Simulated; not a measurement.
# Tb10Tl6, PBE: a self-consistent calculation at fixed positions

Program: an electronic-structure code (development build), plane waves with its own PAW datasets. The cell matches entry 1527378 of the Crystallography Open Database, at 0.978 times its volume per atom.

## Input

Lengths are in Å, energies in eV and positions fractional. Keys for the starting density, mixing and convergence are left out.

```yaml
crystal:
  lattice:
    - [8.91303072, 0.0, 0.0]
    - [-4.45651536, 7.71891493, 0.0]
    - [0.0, 0.0, 6.54826806]
  atoms:
    - { symbol: Tb, position: [0.3333, 0.6667, 0.0], spin: 6.0 }
    - { symbol: Tb, position: [0.6666, 0.3333, 0.5], spin: 6.0 }
    - { symbol: Tb, position: [0.6667, 0.3333, 0.0], spin: 6.0 }
    - { symbol: Tb, position: [0.3334, 0.6667, 0.5], spin: 6.0 }
    - { symbol: Tb, position: [0.24, 0.0, 0.25], spin: 6.0 }
    - { symbol: Tb, position: [0.24, 0.24, 0.75], spin: 6.0 }
    - { symbol: Tb, position: [0.0, 0.24, 0.25], spin: 6.0 }
    - { symbol: Tb, position: [0.76, 0.0, 0.75], spin: 6.0 }
    - { symbol: Tb, position: [0.76, 0.76, 0.25], spin: 6.0 }
    - { symbol: Tb, position: [0.0, 0.76, 0.75], spin: 6.0 }
    - { symbol: Tl, position: [0.6, 0.0, 0.25] }
    - { symbol: Tl, position: [0.6, 0.6, 0.75] }
    - { symbol: Tl, position: [0.0, 0.6, 0.25] }
    - { symbol: Tl, position: [0.4, 0.0, 0.75] }
    - { symbol: Tl, position: [0.4, 0.4, 0.25] }
    - { symbol: Tl, position: [0.0, 0.4, 0.75] }
kpoints:
  mp_grid: { grid: [3, 3, 3], shift: [0.0, 0.0, 0.0] }
magnetization:
  spin_polarized: true
scf:
  occupations: { method: fermi_dirac }
hamiltonian:
  pseudopotentials: { kind: paw }
  xc: pbe
basis:
  ecutwfc: 420
```

## Result

- Free energy: -168107.1785 eV per cell, -10506.6987 eV per atom (its zero depends on the PAW datasets)
- Energy extrapolated to zero smearing: -168106.0742 eV per cell
- Valence electrons: 268
- k-points at the start of the run: 14 (the crystal's symmetry wasn't imposed)
- Spin: collinear

Electrons near each atom are the smooth valence density's integral over a sphere (radii in Å: Tb 1.40, Tl 1.40). The spheres may overlap, only waves up to 11 Å⁻¹ are summed, and the values aren't ionic charges. The spin moments are the program's own, from other spheres that don't overlap.

| Atom | Electrons | Spin moment, μB |
|---|---|---|
| Tb 1 | 16.80 | 5.92 |
| Tb 2 | 16.80 | 5.92 |
| Tb 3 | 16.80 | 5.92 |
| Tb 4 | 16.80 | 5.92 |
| Tb 5 | 16.71 | 5.94 |
| Tb 6 | 16.71 | 5.94 |
| Tb 7 | 16.71 | 5.94 |
| Tb 8 | 16.71 | 5.94 |
| Tb 9 | 16.71 | 5.94 |
| Tb 10 | 16.71 | 5.94 |
| Tl 11 | 11.52 | 0.05 |
| Tl 12 | 11.52 | 0.05 |
| Tl 13 | 11.52 | 0.05 |
| Tl 14 | 11.52 | 0.05 |
| Tl 15 | 11.52 | 0.05 |
| Tl 16 | 11.52 | 0.05 |

Long-wave Fourier components of the smooth valence density, as its integral over the cell times exp(-iG·r), in electrons:

| h k l | d, Å | Re | Im |
|---|---|---|---|
| 0 1 0 | 7.719 | -10.2 | 0.00 |
| 1 0 0 | 7.719 | -10.2 | 0.00 |
| 1 -1 0 | 7.719 | -10.2 | 0.00 |
| 1 1 0 | 4.457 | 8.16 | 0.00 |
| 1 -2 0 | 4.457 | 8.16 | 0.00 |
| 2 -1 0 | 4.457 | 8.16 | 0.00 |
| 0 2 0 | 3.860 | -25.8 | 0.00 |
| 2 0 0 | 3.860 | -25.7 | 0.00 |
| 2 -2 0 | 3.860 | -25.7 | 0.00 |
| 1 1 1 | 3.684 | -13.6 | 0.00 |
| 1 1 -1 | 3.684 | 13.6 | 0.00 |
| 1 -2 1 | 3.684 | -13.6 | 0.00 |
| 1 -2 -1 | 3.684 | 13.6 | 0.00 |
| 2 -1 1 | 3.684 | 13.6 | 0.00 |

This state isn't known to be the ground state. An open f shell has many self-consistent states, and a run often ends in a higher one.
